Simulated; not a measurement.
# SbI4Y3, a composed functional: a self-consistent calculation at fixed positions

Program: an electronic-structure code (development build), plane waves with its own PAW datasets. The cell is a known structure type with other elements put in, then strained and with its atoms displaced. It was generated, and needn't be a real material.

## Input

Lengths are in Å, energies in eV and positions fractional. Keys for the starting density, mixing and convergence are left out.

```yaml
crystal:
  lattice:
    - [-4.176619, 4.105525, 4.215731]
    - [4.247872, -3.875035, 4.056494]
    - [4.249916, 3.948332, -3.985241]
  atoms:
    - { symbol: Sb, position: [0.995527, 0.031055, 0.979072] }
    - { symbol: I, position: [0.332851, 0.359861, 0.395818] }
    - { symbol: I, position: [0.651602, 0.955518, 0.012184] }
    - { symbol: I, position: [0.00194, 0.053906, 0.659709] }
    - { symbol: I, position: [0.964345, 0.644895, 0.977414] }
    - { symbol: "Y", position: [0.019612, 0.544496, 0.515753] }
    - { symbol: "Y", position: [0.510806, 0.994868, 0.500225] }
    - { symbol: "Y", position: [0.440387, 0.481684, 0.983649] }
kpoints:
  mp_grid: { grid: [3, 3, 3], shift: [0.5, 0.0, 0.5] }
magnetization:
  spin_polarized: false
scf:
  occupations: { method: fermi_dirac }
  lower_state_search: "off"
hamiltonian:
  pseudopotentials: { kind: paw }
  xc: { exchange: pbe, correlation: lda }
basis:
  ecutwfc: 420
```

## Result

- Free energy: -48508.0581 eV per cell, -6063.5073 eV per atom (its zero depends on the PAW datasets)
- Energy extrapolated to zero smearing: -48507.9209 eV per cell
- Valence electrons: 116
- k-points at the start of the run: 14
- Spin: not polarised

Electrons near each atom are the smooth valence density's integral over a sphere (radii in Å: Sb 1.40, I 1.40, Y 1.40). The spheres may overlap, only waves up to 11 Å⁻¹ are summed, and the values aren't ionic charges.

| Atom | Electrons |
|---|---|
| Sb 1 | 13.77 |
| I 2 | 15.20 |
| I 3 | 15.29 |
| I 4 | 15.42 |
| I 5 | 15.20 |
| Y 6 | 8.79 |
| Y 7 | 8.79 |
| Y 8 | 8.84 |

Long-wave Fourier components of the smooth valence density, as its integral over the cell times exp(-iG·r), in electrons:

| h k l | d, Å | Re | Im |
|---|---|---|---|
| 0 1 0 | 5.972 | 13.6 | -1.31 |
| 1 0 0 | 5.932 | 17.6 | -1.06 |
| 0 0 1 | 5.891 | 13.5 | 7.75 |
| 1 0 -1 | 5.875 | 14.9 | 1.84 |
| 1 -1 0 | 5.792 | 20.6 | 12.2 |
| 0 1 -1 | 5.608 | 12.3 | 5.96 |
| 1 -1 -1 | 4.248 | 5.79 | -2.13 |
| 1 1 -1 | 4.131 | -1.96 | -6.38 |
| 1 -1 1 | 4.022 | 5.31 | 4.68 |
| 0 1 1 | 3.494 | 4.52 | 28.2 |
| 1 1 0 | 3.469 | -7.35 | 24.7 |
| 1 0 1 | 3.420 | 2.10 | 34.2 |
| 2 -1 -1 | 3.415 | 1.81 | -25.1 |
| 2 0 -1 | 3.411 | 3.26 | -23.3 |

This state isn't known to be the ground state.
